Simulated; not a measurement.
# Sc2Ge2Au2, a composed functional: a self-consistent calculation at fixed positions

Program: an electronic-structure code (development build), plane waves with its own PAW datasets. The cell is a slab in vacuum. It was generated, and needn't be a real material.

## Input

Lengths are in Å, energies in eV and positions fractional. Keys for the starting density, mixing and convergence are left out.

```yaml
crystal:
  lattice:
    - [4.445346, 0.0, 0.0]
    - [-0.009311, 7.075004, 0.0]
    - [0.0, 0.0, 19.75911079]
  atoms:
    - { symbol: Sc, position: [0.491191, 0.98292, 0.55984218] }
    - { symbol: Sc, position: [0.414664, 0.450027, 0.5698187] }
    - { symbol: Ge, position: [0.447806, 0.290052, 0.4301813] }
    - { symbol: Ge, position: [0.924762, 0.815761, 0.49535175] }
    - { symbol: Au, position: [0.378518, 0.681187, 0.45053071] }
    - { symbol: Au, position: [0.961606, 0.170279, 0.49277707] }
kpoints:
  mp_grid: { grid: [4, 3, 1], shift: [0.5, 0.5, 0.0] }
magnetization:
  spin_polarized: false
scf:
  occupations: { method: fermi_dirac }
  lower_state_search: "off"
hamiltonian:
  pseudopotentials: { kind: paw }
  xc: { exchange: r2scan, correlation: pbe }
efield:
  axis: 3
  dipole_correction: true
basis:
  ecutwfc: 500
```

## Result

- Free energy: -39205.0662 eV per cell, -6534.1777 eV per atom (its zero depends on the PAW datasets)
- Energy extrapolated to zero smearing: -39204.9336 eV per cell
- Valence electrons: 88
- k-points at the start of the run: 6
- Spin: not polarised

Electrons near each atom are the smooth valence density's integral over a sphere (radii in Å: Sc 1.40, Ge 1.40, Au 1.40). The spheres may overlap, only waves up to 11 Å⁻¹ are summed, and the values aren't ionic charges.

| Atom | Electrons |
|---|---|
| Sc 1 | 9.38 |
| Sc 2 | 9.20 |
| Ge 3 | 12.67 |
| Ge 4 | 13.07 |
| Au 5 | 17.85 |
| Au 6 | 17.92 |

Long-wave Fourier components of the smooth valence density, as its integral over the cell times exp(-iG·r), in electrons:

| h k l | d, Å | Re | Im |
|---|---|---|---|
| 0 0 1 | 19.759 | -82.8 | -4.41 |
| 0 0 2 | 9.880 | 68.8 | 8.51 |
| 0 1 0 | 7.075 | 3.53 | -2.21 |
| 0 1 1 | 6.661 | -4.25 | 4.19 |
| 0 1 -1 | 6.661 | -4.35 | -1.22 |
| 0 0 3 | 6.586 | -49.7 | -11.8 |
| 0 1 2 | 5.752 | 6.03 | -4.64 |
| 0 1 -2 | 5.752 | 6.71 | 5.39 |
| 0 0 4 | 4.940 | 29.6 | 13.8 |
| 0 1 3 | 4.821 | -8.02 | 3.97 |
| 0 1 -3 | 4.821 | -10.1 | -9.20 |
| 1 0 0 | 4.445 | -11.6 | -9.67 |
| 1 0 1 | 4.337 | 6.28 | 9.60 |
| 1 0 -1 | 4.337 | 11.4 | 7.09 |

This state isn't known to be the ground state.
